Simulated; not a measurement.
# CH2F2, PBE: a self-consistent calculation at fixed positions

Program: an electronic-structure code (development build), plane waves with its own PAW datasets. The system is an isolated atom, molecule or cluster in a periodic box.

## Input

Lengths are in Å, energies in eV and positions fractional. Keys for the starting density, mixing and convergence are left out.

```yaml
crystal:
  lattice:
    - [13.269468, 0.0, 0.0]
    - [0.0, 13.050586, 0.0]
    - [0.0, 0.0, 13.206983]
  atoms:
    - { symbol: C, position: [0.489998019, 0.4968623, 0.502754708] }
    - { symbol: H, position: [0.430584405, 0.449202386, 0.469419144] }
    - { symbol: F, position: [0.517198402, 0.5621939, 0.432621592] }
    - { symbol: F, position: [0.569415595, 0.4378061, 0.527629396] }
    - { symbol: H, position: [0.461621238, 0.534691597, 0.567378408] }
kpoints:
  mp_grid: { grid: [1, 1, 1], shift: [0.0, 0.0, 0.0] }
magnetization:
  spin_polarized: false
scf:
  occupations: { method: fixed }
  lower_state_search: "off"
hamiltonian:
  pseudopotentials: { kind: paw }
  xc: pbe
basis:
  ecutwfc: 420
```

## Result

- Free energy: -1898.5936 eV per cell, -379.7187 eV per atom (its zero depends on the PAW datasets)
- Valence electrons: 20
- k-points at the start of the run: 1
- Spin: not polarised

Electrons near each atom are the smooth valence density's integral over a sphere (radii in Å: C 1.06, H 0.66, F 0.96). The spheres may overlap, only waves up to 11 Å⁻¹ are summed, and the values aren't ionic charges.

| Atom | Electrons |
|---|---|
| C 1 | 5.50 |
| H 2 | 0.89 |
| F 3 | 6.90 |
| F 4 | 6.85 |
| H 5 | 0.94 |

Long-wave Fourier components of the smooth valence density, as its integral over the cell times exp(-iG·r), in electrons:

| h k l | d, Å | Re | Im |
|---|---|---|---|
| 1 0 0 | 13.270 | -18.8 | 2.91 |
| 0 0 1 | 13.207 | -18.8 | -1.41 |
| 0 1 0 | 13.051 | -18.5 | -0.17 |
| 1 0 1 | 9.361 | 17.5 | -1.30 |
| 1 0 -1 | 9.361 | 17.8 | -4.26 |
| 1 1 0 | 9.305 | 18.1 | -2.70 |
| 1 -1 0 | 9.305 | 16.6 | -2.53 |
| 0 1 1 | 9.283 | 18.8 | 1.64 |
| 0 1 -1 | 9.283 | 15.9 | -0.89 |
| 1 1 1 | 7.606 | -18.3 | 1.39 |
| 1 1 -1 | 7.606 | -15.9 | 3.36 |
| 1 -1 1 | 7.606 | -14.0 | 0.94 |
| 1 -1 -1 | 7.606 | -17.1 | 4.29 |
| 2 0 0 | 6.635 | 15.6 | -5.11 |

This state isn't known to be the ground state.
